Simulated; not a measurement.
# KSnAg2Se4, r2SCAN: a self-consistent calculation at fixed positions

Program: an electronic-structure code (development build), plane waves with its own PAW datasets. The cell is a known structure type with other elements put in, at an estimated volume. It was generated, and needn't be a real material.

## Input

Lengths are in Å, energies in eV and positions fractional. Keys for the starting density, mixing and convergence are left out.

```yaml
crystal:
  lattice:
    - [-3.641204, 4.146997, 3.501727]
    - [3.641204, -4.146997, 3.501727]
    - [3.641204, 4.146997, -3.501727]
  atoms:
    - { symbol: K, position: [0.0, 0.0, 0.0] }
    - { symbol: Sn, position: [0.5, 0.0, 0.5] }
    - { symbol: Ag, position: [0.2041, 0.5, 0.7041] }
    - { symbol: Ag, position: [0.7959, 0.5, 0.2959] }
    - { symbol: Se, position: [0.5335, 0.3959, 0.5262] }
    - { symbol: Se, position: [0.8697, 0.0073, 0.4738] }
    - { symbol: Se, position: [0.4665, 0.9927, 0.8624] }
    - { symbol: Se, position: [0.1303, 0.6041, 0.1376] }
kpoints:
  mp_grid: { grid: [4, 4, 4], shift: [0.0, 0.0, 0.0] }
magnetization:
  spin_polarized: false
scf:
  occupations: { method: fermi_dirac }
  lower_state_search: "off"
hamiltonian:
  pseudopotentials: { kind: paw }
  xc: r2scan
basis:
  ecutwfc: 500
```

## Result

- Free energy: -44705.4404 eV per cell, -5588.1801 eV per atom (its zero depends on the PAW datasets)
- Energy extrapolated to zero smearing: -44705.3904 eV per cell
- Valence electrons: 125
- k-points at the start of the run: 18
- Spin: not polarised

Electrons near each atom are the smooth valence density's integral over a sphere (radii in Å: K 1.40, Sn 1.40, Ag 1.40, Se 1.40). The spheres may overlap, only waves up to 11 Å⁻¹ are summed, and the values aren't ionic charges.

| Atom | Electrons |
|---|---|
| K 1 | 7.83 |
| Sn 2 | 12.50 |
| Ag 3 | 17.98 |
| Ag 4 | 17.98 |
| Se 5 | 15.13 |
| Se 6 | 15.13 |
| Se 7 | 15.13 |
| Se 8 | 15.13 |

Long-wave Fourier components of the smooth valence density, as its integral over the cell times exp(-iG·r), in electrons:

| h k l | d, Å | Re | Im |
|---|---|---|---|
| 0 0 1 | 5.472 | -23.1 | 0.00 |
| 1 -1 0 | 5.472 | -23.1 | 0.00 |
| 1 0 0 | 5.351 | -3.01 | 0.00 |
| 0 1 -1 | 5.351 | -3.01 | 0.00 |
| 1 0 -1 | 5.048 | -8.61 | 0.00 |
| 0 1 0 | 5.048 | -8.61 | 0.00 |
| 1 -1 1 | 4.147 | -35.4 | 0.00 |
| 1 -1 -1 | 3.641 | 6.35 | 0.00 |
| 1 1 -1 | 3.502 | 3.35 | 0.00 |
| 0 1 -2 | 3.204 | 33.5 | -34.9 |
| 1 0 1 | 3.204 | 33.5 | -34.9 |
| 1 -2 1 | 3.204 | 33.5 | -34.9 |
| 2 -1 0 | 3.204 | 33.5 | 34.9 |
| 0 1 1 | 3.010 | 9.03 | 23.5 |

This state isn't known to be the ground state.
